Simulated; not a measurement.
# SrCo2O5, PBE: a self-consistent calculation at fixed positions

Program: an electronic-structure code (development build), plane waves with its own PAW datasets. The cell is a crystal's, with a point defect. It was generated, and needn't be a real material.

## Input

Lengths are in Å, energies in eV and positions fractional. Keys for the starting density, mixing and convergence are left out.

```yaml
crystal:
  lattice:
    - [-0.099131, 5.11813, -0.037477]
    - [3.519868, -0.064201, 0.03869]
    - [1.651051, 2.564177, -5.351092]
  atoms:
    - { symbol: Sr, position: [0.006154, 0.987521, 0.991757] }
    - { symbol: Co, position: [0.320488, 0.810946, 0.400231] }
    - { symbol: Co, position: [0.516759, 0.505495, 0.98611] }
    - { symbol: O, position: [0.516797, 0.024011, 0.984642] }
    - { symbol: O, position: [0.108692, 0.333966, 0.284038] }
    - { symbol: O, position: [0.613927, 0.372693, 0.29682] }
    - { symbol: O, position: [0.883057, 0.667368, 0.705424] }
    - { symbol: O, position: [0.422824, 0.659431, 0.685748] }
kpoints:
  mp_grid: { grid: [4, 5, 4], shift: [0.5, 0.5, 0.0] }
magnetization:
  spin_polarized: false
scf:
  occupations: { method: methfessel_paxton, width: 0.2642 }
  lower_state_search: "off"
hamiltonian:
  pseudopotentials: { kind: paw }
  xc: pbe
basis:
  ecutwfc: 420
```

## Result

- Free energy: -16626.9689 eV per cell, -2078.3711 eV per atom (its zero depends on the PAW datasets)
- Energy extrapolated to zero smearing: -16626.9664 eV per cell
- Valence electrons: 74
- k-points at the start of the run: 40
- Spin: not polarised

Electrons near each atom are the smooth valence density's integral over a sphere (radii in Å: Sr 1.40, Co 1.39, O 0.95). The spheres may overlap, only waves up to 11 Å⁻¹ are summed, and the values aren't ionic charges.

| Atom | Electrons |
|---|---|
| Sr 1 | 8.13 |
| Co 2 | 16.27 |
| Co 3 | 18.03 |
| O 4 | 5.75 |
| O 5 | 5.43 |
| O 6 | 5.44 |
| O 7 | 5.48 |
| O 8 | 5.46 |

Long-wave Fourier components of the smooth valence density, as its integral over the cell times exp(-iG·r), in electrons:

| h k l | d, Å | Re | Im |
|---|---|---|---|
| 0 0 1 | 5.350 | 9.15 | -6.84 |
| 1 0 1 | 4.640 | -15.8 | 13.6 |
| 1 0 0 | 4.591 | -19.8 | -10.0 |
| 0 1 0 | 3.363 | -8.79 | 12.9 |
| 0 1 1 | 3.320 | -11.6 | -12.8 |
| 1 -1 0 | 2.950 | 2.32 | -0.82 |
| 1 0 2 | 2.945 | -3.90 | -9.57 |
| 1 0 -1 | 2.907 | 0.72 | 8.88 |
| 1 1 1 | 2.849 | -0.91 | 2.88 |
| 0 0 2 | 2.675 | 9.90 | 13.1 |
| 1 -1 1 | 2.612 | 20.8 | 5.65 |
| 2 0 1 | 2.558 | 14.4 | -4.19 |
| 1 -1 -1 | 2.555 | 19.1 | -9.89 |
| 0 1 -1 | 2.532 | 1.29 | -6.92 |

This state isn't known to be the ground state.
